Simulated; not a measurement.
# Si4Os4Ho2, PBE: a self-consistent calculation at fixed positions

Program: an electronic-structure code (development build), plane waves with its own PAW datasets. The cell matches entry 1538240 of the Crystallography Open Database, at 1.037 times its volume per atom.

## Input

Lengths are in Å, energies in eV and positions fractional. Keys for the starting density, mixing and convergence are left out.

```yaml
crystal:
  lattice:
    - [-2.08780611, 2.08780611, 4.89314216]
    - [2.08780611, -2.08780611, 4.89314216]
    - [4.17561222, 4.17561222, -9.78628432]
  atoms:
    - { symbol: Si, position: [0.381, 0.381, 0.0], spin: 0.0 }
    - { symbol: Si, position: [0.381, 0.381, 0.5], spin: 0.0 }
    - { symbol: Si, position: [0.619, 0.619, 0.0], spin: 0.0 }
    - { symbol: Si, position: [0.619, 0.619, 0.5], spin: 0.0 }
    - { symbol: Os, position: [0.75, 0.25, 0.25], spin: 2.0 }
    - { symbol: Os, position: [0.75, 0.25, 0.75], spin: -2.0 }
    - { symbol: Os, position: [0.25, 0.75, 0.25], spin: 2.0 }
    - { symbol: Os, position: [0.25, 0.75, 0.75], spin: -2.0 }
    - { symbol: Ho, position: [0.0, 0.0, 0.0], spin: 4.0 }
    - { symbol: Ho, position: [0.0, 0.0, 0.5], spin: -4.0 }
kpoints:
  mp_grid: { grid: [5, 5, 3], shift: [0.0, 0.0, 0.5] }
magnetization:
  spin_polarized: true
scf:
  occupations: { method: gaussian, width: 0.048 }
hamiltonian:
  pseudopotentials: { kind: paw }
  xc: pbe
basis:
  ecutwfc: 420
```

## Result

- Free energy: -70726.2039 eV per cell, -7072.6204 eV per atom (its zero depends on the PAW datasets)
- Energy extrapolated to zero smearing: -70726.1961 eV per cell
- Valence electrons: 122
- k-points at the start of the run: 38 (the crystal's symmetry wasn't imposed)
- Spin: collinear
- Total spin moment of the cell: about 0.0 μB

Electrons near each atom are the smooth valence density's integral over a sphere (radii in Å: Si 1.40, Os 1.40, Ho 1.40). The spheres may overlap, only waves up to 11 Å⁻¹ are summed, and the values aren't ionic charges. The spin moments are the program's own, from other spheres that don't overlap.

| Atom | Electrons | Spin moment, μB |
|---|---|---|
| Si 1 | 4.00 | 0.00 |
| Si 2 | 4.00 | 0.00 |
| Si 3 | 4.00 | 0.00 |
| Si 4 | 4.00 | 0.00 |
| Os 5 | 15.00 | 0.00 |
| Os 6 | 15.00 | 0.00 |
| Os 7 | 15.00 | 0.00 |
| Os 8 | 15.00 | 0.00 |
| Ho 9 | 18.85 | 3.69 |
| Ho 10 | 18.85 | -3.69 |

Long-wave Fourier components of the smooth valence density, as its integral over the cell times exp(-iG·r), in electrons:

| h k l | d, Å | Re | Im |
|---|---|---|---|
| 1 1 -2 | 4.893 | -16.0 | 0.00 |
| 0 1 0 | 3.841 | 25.8 | 0.00 |
| 0 1 -2 | 3.841 | 25.8 | 0.00 |
| 1 0 0 | 3.841 | 25.8 | 0.00 |
| 1 0 -2 | 3.841 | 25.8 | 0.00 |
| 0 0 2 | 2.953 | -4.96 | 0.00 |
| 1 -1 0 | 2.953 | -4.99 | 0.00 |
| 1 2 -4 | 2.571 | 25.5 | 0.00 |
| 1 2 -2 | 2.571 | 25.5 | 0.00 |
| 2 1 -4 | 2.571 | 25.5 | 0.00 |
| 2 1 -2 | 2.571 | 25.5 | 0.00 |
| 0 2 -2 | 2.528 | 53.3 | 0.00 |
| 1 1 0 | 2.528 | 53.3 | 0.00 |
| 1 1 -4 | 2.528 | 53.3 | 0.00 |

This state isn't known to be the ground state. An open f shell has many self-consistent states, and a run often ends in a higher one.
